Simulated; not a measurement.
# Zr2Os2, LDA with spin-orbit coupling: a self-consistent calculation at fixed positions

Program: an electronic-structure code (development build), plane waves with its own PAW datasets. The cell is strained, with displaced atoms. It was generated, and needn't be a real material.

## Input

Lengths are in Å, energies in eV and positions fractional. Keys for the starting density, mixing and convergence are left out.

```yaml
crystal:
  lattice:
    - [3.196895, 0.010535, -3.203529]
    - [-0.012658, 3.222226, -0.023193]
    - [3.182394, -0.035852, 3.189028]
  atoms:
    - { symbol: Zr, position: [0.011159, 0.51294, 0.470169] }
    - { symbol: Zr, position: [0.494364, 0.453533, 0.977504] }
    - { symbol: Os, position: [0.000529, 0.98986, 0.904669], spin: 2, spin_axis: [0.70635, -0.00796, 0.70782] }
    - { symbol: Os, position: [0.491966, 0.977572, 0.475794], spin: 2, spin_axis: [0.70635, -0.00796, 0.70782] }
kpoints:
  mp_grid: { grid: [4, 6, 4], shift: [0.0, 0.0, 0.0] }
magnetization:
  noncollinear: true
  spin_orbit: true
scf:
  occupations: { method: methfessel_paxton, width: 0.0249 }
hamiltonian:
  pseudopotentials: { kind: paw_fr }
  xc: lda
basis:
  ecutwfc: 420
```

## Result

- Free energy: -30451.0887 eV per cell, -7612.7722 eV per atom (its zero depends on the PAW datasets)
- Energy extrapolated to zero smearing: -30451.0887 eV per cell
- Valence electrons: 56
- k-points at the start of the run: 96
- Spin: spinor wavefunctions, with every site's spin moment under 0.01 μB

Electrons near each atom are the smooth valence density's integral over a sphere (radii in Å: Zr 1.40, Os 1.40). The spheres may overlap, only waves up to 11 Å⁻¹ are summed, and the values aren't ionic charges.

| Atom | Electrons |
|---|---|
| Zr 1 | 10.59 |
| Zr 2 | 10.44 |
| Os 3 | 15.13 |
| Os 4 | 15.07 |

Long-wave Fourier components of the smooth valence density, as its integral over the cell times exp(-iG·r), in electrons:

| h k l | d, Å | Re | Im |
|---|---|---|---|
| 1 0 0 | 4.526 | 0.01 | -1.58 |
| 0 0 1 | 4.505 | -1.97 | 4.73 |
| 0 1 0 | 3.222 | 6.82 | 0.67 |
| 1 0 -1 | 3.196 | 5.04 | -4.21 |
| 1 0 1 | 3.189 | 4.83 | 5.57 |
| 0 1 -1 | 2.640 | -1.20 | -6.04 |
| 1 1 0 | 2.631 | -0.08 | 1.37 |
| 1 -1 0 | 2.619 | -0.16 | -1.16 |
| 0 1 1 | 2.601 | -0.84 | 0.93 |
| 1 1 -1 | 2.286 | 19.6 | -3.63 |
| 1 -1 1 | 2.276 | 19.7 | 3.95 |
| 2 0 0 | 2.263 | 20.4 | 0.32 |
| 1 1 1 | 2.258 | 18.3 | 7.87 |
| 1 -1 -1 | 2.253 | 18.4 | -7.57 |

This state isn't known to be the ground state.
